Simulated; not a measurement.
# N8Nb8Cr8, r2SCAN: a self-consistent calculation at fixed positions

Program: an electronic-structure code (development build), plane waves with its own PAW datasets. The cell is disordered. It was generated, and needn't be a real material.

## Input

Lengths are in Å, energies in eV and positions fractional. Keys for the starting density, mixing and convergence are left out.

```yaml
crystal:
  lattice:
    - [8.463899, -1.356449, 0.027756]
    - [0.811893, 5.247124, -4.357147]
    - [-1.309862, 1.585858, 5.709952]
  atoms:
    - { symbol: "N", position: [0.610975, 0.223036, 0.411449] }
    - { symbol: "N", position: [0.098744, 0.595831, 0.807423] }
    - { symbol: "N", position: [0.183612, 0.892398, 0.924668] }
    - { symbol: "N", position: [0.003491, 0.109206, 0.168642] }
    - { symbol: "N", position: [0.713205, 0.256054, 0.69244] }
    - { symbol: "N", position: [0.304179, 0.975421, 0.756979] }
    - { symbol: "N", position: [0.843098, 0.147684, 0.52481] }
    - { symbol: "N", position: [0.911312, 0.654689, 0.824117] }
    - { symbol: Nb, position: [0.400852, 0.683601, 0.205376] }
    - { symbol: Nb, position: [0.095731, 0.816272, 0.190674] }
    - { symbol: Nb, position: [0.26185, 0.215473, 0.429906] }
    - { symbol: Nb, position: [0.638968, 0.678649, 0.690501] }
    - { symbol: Nb, position: [0.509107, 0.043086, 0.638931] }
    - { symbol: Nb, position: [0.32934, 0.649523, 0.729876] }
    - { symbol: Nb, position: [0.573628, 0.349377, 0.124632] }
    - { symbol: Nb, position: [0.772071, 0.708614, 0.238403] }
    - { symbol: Cr, position: [0.060215, 0.96596, 0.639722] }
    - { symbol: Cr, position: [0.719506, 0.032238, 0.142902] }
    - { symbol: Cr, position: [0.93911, 0.390641, 0.897601] }
    - { symbol: Cr, position: [0.215812, 0.330174, 0.863864] }
    - { symbol: Cr, position: [0.423312, 0.01934, 0.115358] }
    - { symbol: Cr, position: [0.888816, 0.379413, 0.291566] }
    - { symbol: Cr, position: [0.829228, 0.02489, 0.808416] }
    - { symbol: Cr, position: [0.161177, 0.489223, 0.271233] }
kpoints:
  mp_grid: { grid: [3, 3, 4], shift: [0.0, 0.0, 0.0] }
magnetization:
  spin_polarized: false
scf:
  occupations: { method: tetrahedron }
  lower_state_search: "off"
hamiltonian:
  pseudopotentials: { kind: paw }
  xc: r2scan
basis:
  ecutwfc: 500
```

## Result

- Free energy: -66627.4531 eV per cell, -2776.1439 eV per atom (its zero depends on the PAW datasets)
- Valence electrons: 256
- k-points at the start of the run: 19
- Spin: not polarised

Electrons near each atom are the smooth valence density's integral over a sphere (radii in Å: N 1.02, Nb 1.40, Cr 1.40). The spheres may overlap, only waves up to 11 Å⁻¹ are summed, and the values aren't ionic charges.

| Atom | Electrons |
|---|---|
| N 1 | 4.92 |
| N 2 | 4.84 |
| N 3 | 4.88 |
| N 4 | 4.79 |
| N 5 | 5.00 |
| N 6 | 4.91 |
| N 7 | 4.81 |
| N 8 | 4.81 |
| Nb 9 | 11.68 |
| Nb 10 | 11.78 |
| Nb 11 | 11.65 |
| Nb 12 | 11.31 |
| Nb 13 | 11.66 |
| Nb 14 | 11.76 |
| Nb 15 | 11.64 |
| Nb 16 | 11.35 |
| Cr 17 | 13.74 |
| Cr 18 | 14.02 |
| Cr 19 | 14.09 |
| Cr 20 | 13.71 |
| Cr 21 | 14.15 |
| Cr 22 | 13.58 |
| Cr 23 | 13.80 |
| Cr 24 | 13.87 |

Long-wave Fourier components of the smooth valence density, as the integral over the cell of the density times exp(-iG·r), in electrons:

| h k l | d, Å | Re | Im |
|---|---|---|---|
| 1 0 0 | 8.228 | 12.6 | -3.75 |
| 0 1 0 | 6.173 | 13.1 | -10.6 |
| 0 1 -1 | 5.329 | -0.97 | -10.7 |
| 0 0 1 | 5.280 | 20.1 | -5.18 |
| 1 -1 0 | 5.273 | -21.4 | 15.2 |
| 1 0 -1 | 5.148 | 0.10 | -4.84 |
| 1 1 -1 | 4.872 | -8.10 | -0.38 |
| 1 1 0 | 4.659 | -3.48 | 5.05 |
| 1 -1 1 | 4.158 | -21.5 | 17.3 |
| 2 0 0 | 4.114 | -13.6 | 2.31 |
| 1 0 1 | 3.967 | 8.54 | 7.52 |
| 2 0 -1 | 3.803 | 4.78 | 9.06 |
| 2 -1 0 | 3.646 | 1.15 | 0.74 |
| 2 1 -1 | 3.567 | -12.4 | -7.65 |

This state isn't known to be the ground state. Spin polarisation was switched off, and a magnetic state may lie much lower.
